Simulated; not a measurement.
# P2Ag6O8, r2SCAN: a self-consistent calculation at fixed positions

Program: an electronic-structure code (development build), plane waves with its own PAW datasets. The cell is a slab in vacuum. It was generated, and needn't be a real material.

## Input

Lengths are in Å, energies in eV and positions fractional. Keys for the starting density, mixing and convergence are left out.

```yaml
crystal:
  lattice:
    - [5.916184, 0.0, 0.0]
    - [-0.016196, 5.801021, 0.0]
    - [0.0, 0.0, 22.30275421]
  atoms:
    - { symbol: P, position: [0.993877, 0.004158, 0.57714839] }
    - { symbol: P, position: [0.499413, 0.503576, 0.44679765] }
    - { symbol: Ag, position: [0.497384, 0.249947, 0.57877328] }
    - { symbol: Ag, position: [0.75556, 0.002239, 0.44760529] }
    - { symbol: Ag, position: [0.502465, 0.7519, 0.57876188] }
    - { symbol: Ag, position: [0.24957, 0.999237, 0.44654983] }
    - { symbol: Ag, position: [0.006631, 0.49418, 0.38111885] }
    - { symbol: Ag, position: [0.988716, 0.501991, 0.5154892] }
    - { symbol: O, position: [0.344628, 0.345496, 0.40742361] }
    - { symbol: O, position: [0.844131, 0.151519, 0.61888115] }
    - { symbol: O, position: [0.650197, 0.654061, 0.40703119] }
    - { symbol: O, position: [0.146196, 0.845779, 0.61765949] }
    - { symbol: O, position: [0.345329, 0.657803, 0.48921744] }
    - { symbol: O, position: [0.845233, 0.844102, 0.53779956] }
    - { symbol: O, position: [0.654177, 0.345571, 0.48518583] }
    - { symbol: O, position: [0.147148, 0.15022, 0.53683411] }
kpoints:
  mp_grid: { grid: [3, 3, 1], shift: [0.0, 0.5, 0.0] }
magnetization:
  spin_polarized: false
scf:
  occupations: { method: methfessel_paxton, width: 0.0427 }
  lower_state_search: "off"
hamiltonian:
  pseudopotentials: { kind: paw }
  xc: r2scan
efield:
  axis: 3
  dipole_correction: true
basis:
  ecutwfc: 500
```

## Result

- Free energy: -51685.9910 eV per cell, -3230.3744 eV per atom (its zero depends on the PAW datasets)
- Energy extrapolated to zero smearing: -51685.9912 eV per cell
- Valence electrons: 172
- k-points at the start of the run: 5
- Spin: not polarised

Electrons near each atom are the smooth valence density's integral over a sphere (radii in Å: P 1.39, Ag 1.40, O 0.95). The spheres may overlap, only waves up to 11 Å⁻¹ are summed, and the values aren't ionic charges.

| Atom | Electrons |
|---|---|
| P 1 | 9.57 |
| P 2 | 9.36 |
| Ag 3 | 17.89 |
| Ag 4 | 17.96 |
| Ag 5 | 17.92 |
| Ag 6 | 17.95 |
| Ag 7 | 17.82 |
| Ag 8 | 17.99 |
| O 9 | 5.86 |
| O 10 | 5.83 |
| O 11 | 5.88 |
| O 12 | 5.79 |
| O 13 | 5.85 |
| O 14 | 5.92 |
| O 15 | 5.90 |
| O 16 | 5.92 |

Long-wave Fourier components of the smooth valence density, as its integral over the cell times exp(-iG·r), in electrons:

| h k l | d, Å | Re | Im |
|---|---|---|---|
| 0 0 1 | 22.303 | -152 | -1.23 |
| 0 0 2 | 11.151 | 102 | 1.34 |
| 0 0 3 | 7.434 | -41.4 | -0.23 |
| 1 0 0 | 5.916 | 0.97 | 0.82 |
| 0 1 0 | 5.801 | 0.59 | -0.32 |
| 1 0 1 | 5.718 | -0.29 | -13.7 |
| 1 0 -1 | 5.718 | 1.52 | 11.8 |
| 0 1 1 | 5.614 | -2.77 | 11.7 |
| 0 1 -1 | 5.614 | -1.58 | -11.4 |
| 0 0 4 | 5.576 | -8.38 | -0.96 |
| 1 0 2 | 5.226 | -1.89 | 20.8 |
| 1 0 -2 | 5.226 | -4.58 | -18.4 |
| 0 1 2 | 5.146 | 6.37 | -13.5 |
| 0 1 -2 | 5.146 | 4.41 | 14.0 |

This state isn't known to be the ground state.
